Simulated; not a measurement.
# SiSe2, PBE with spin-orbit coupling: a self-consistent calculation at fixed positions

Program: an electronic-structure code (development build), plane waves with its own PAW datasets. The cell is a known structure type with other elements put in, at an estimated volume, with no exact symmetry. It was generated, and needn't be a real material.

## Input

Lengths are in Å, energies in eV and positions fractional. Keys for the starting density, mixing and convergence are left out.

```yaml
crystal:
  lattice:
    - [4.03960854, -0.03606794, -0.03166841]
    - [-2.05103983, 3.51000856, -0.01242597]
    - [-0.04964784, -0.05115905, 6.25134632]
  atoms:
    - { symbol: Si, position: [0.024268, 0.066343, 0.002679] }
    - { symbol: Se, position: [0.391336, 0.692281, 0.247373] }
    - { symbol: Se, position: [0.698117, 0.301745, 0.709669] }
kpoints:
  mp_grid: { grid: [5, 5, 3], shift: [0.5, 0.5, 0.5] }
magnetization:
  noncollinear: true
  spin_orbit: true
scf:
  occupations: { method: fermi_dirac }
hamiltonian:
  pseudopotentials: { kind: paw_fr }
  xc: pbe
basis:
  ecutwfc: 420
```

## Result

- Free energy: -11573.4585 eV per cell, -3857.8195 eV per atom (its zero depends on the PAW datasets)
- Energy extrapolated to zero smearing: -11573.4266 eV per cell
- Valence electrons: 36
- k-points at the start of the run: 38
- Spin: spinor wavefunctions, with every site's spin moment under 0.01 μB

Electrons near each atom are the smooth valence density's integral over a sphere (radii in Å: Si 1.40, Se 1.40). The spheres may overlap, only waves up to 11 Å⁻¹ are summed, and the values aren't ionic charges.

| Atom | Electrons |
|---|---|
| Si 1 | 2.71 |
| Se 2 | 14.71 |
| Se 3 | 14.65 |

Long-wave Fourier components of the smooth valence density, as its integral over the cell times exp(-iG·r), in electrons:

| h k l | d, Å | Re | Im |
|---|---|---|---|
| 0 0 1 | 6.250 | -0.54 | -0.45 |
| 1 -1 0 | 3.524 | -11.9 | 4.44 |
| 0 1 0 | 3.491 | -6.72 | -0.67 |
| 1 0 0 | 3.469 | -11.6 | 3.51 |
| 0 0 2 | 3.125 | -19.8 | -5.79 |
| 1 -1 -1 | 3.077 | -13.8 | 7.17 |
| 0 1 -1 | 3.070 | -18.7 | 1.86 |
| 1 -1 1 | 3.062 | 19.9 | -2.95 |
| 1 0 -1 | 3.062 | 18.7 | -7.96 |
| 0 1 1 | 3.027 | 21.8 | 2.85 |
| 1 0 1 | 3.005 | -15.2 | 2.22 |
| 0 1 -2 | 2.348 | 9.75 | -2.55 |
| 1 0 -2 | 2.348 | 5.88 | -3.41 |
| 1 -1 -2 | 2.345 | 11.6 | -7.20 |

This state isn't known to be the ground state.
